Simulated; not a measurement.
# Pt3BPr, PBE: a self-consistent calculation at fixed positions

Program: an electronic-structure code (development build), plane waves with its own PAW datasets. The cell is disordered. It was generated, and needn't be a real material.

## Input

Lengths are in Å, energies in eV and positions fractional. Keys for the starting density, mixing and convergence are left out.

```yaml
crystal:
  lattice:
    - [4.163887, 0.063639, 1.303278]
    - [0.24144, 4.137833, 0.096634]
    - [-0.476519, 0.100148, 4.759362]
  atoms:
    - { symbol: Pt, position: [0.783838, 0.946424, 0.341364] }
    - { symbol: Pt, position: [0.231748, 0.05848, 0.549743] }
    - { symbol: B, position: [0.231241, 0.099881, 0.040902] }
    - { symbol: Pr, position: [0.846909, 0.569176, 0.84691] }
    - { symbol: Pt, position: [0.263897, 0.570096, 0.254163] }
kpoints:
  mp_grid: { grid: [4, 4, 4], shift: [0.5, 0.0, 0.0] }
magnetization:
  spin_polarized: false
scf:
  occupations: { method: fermi_dirac }
  lower_state_search: "off"
hamiltonian:
  pseudopotentials: { kind: paw }
  xc: pbe
basis:
  ecutwfc: 420
```

## Result

- Free energy: -44659.6924 eV per cell, -8931.9385 eV per atom (its zero depends on the PAW datasets)
- Energy extrapolated to zero smearing: -44659.4889 eV per cell
- Valence electrons: 70
- k-points at the start of the run: 32
- Spin: not polarised

Electrons near each atom are the smooth valence density's integral over a sphere (radii in Å: Pt 1.40, B 1.15, Pr 1.40). The spheres may overlap, only waves up to 11 Å⁻¹ are summed, and the values aren't ionic charges.

| Atom | Electrons |
|---|---|
| Pt 1 | 17.39 |
| Pt 2 | 17.51 |
| B 3 | 2.67 |
| Pr 4 | 10.58 |
| Pt 5 | 17.40 |

Long-wave Fourier components of the smooth valence density, as its integral over the cell times exp(-iG·r), in electrons:

| h k l | d, Å | Re | Im |
|---|---|---|---|
| 0 0 1 | 4.684 | -14.8 | -15.4 |
| 1 0 0 | 4.263 | 8.31 | -9.24 |
| 0 1 0 | 4.133 | 7.48 | 7.67 |
| 1 0 1 | 3.523 | -3.58 | 9.49 |
| 0 1 1 | 3.135 | -10.6 | 2.23 |
| 1 1 0 | 3.078 | -4.26 | 5.81 |
| 0 1 -1 | 3.064 | -23.9 | 2.33 |
| 1 0 -1 | 2.879 | 1.88 | 3.90 |
| 1 -1 0 | 2.867 | 6.64 | 3.42 |
| 1 1 1 | 2.788 | 21.8 | -6.99 |
| 1 -1 1 | 2.586 | 14.8 | -0.18 |
| 1 1 -1 | 2.400 | -18.0 | 7.86 |
| 0 0 2 | 2.342 | -5.43 | 5.98 |
| 1 -1 -1 | 2.326 | -23.9 | 0.62 |

This state isn't known to be the ground state.
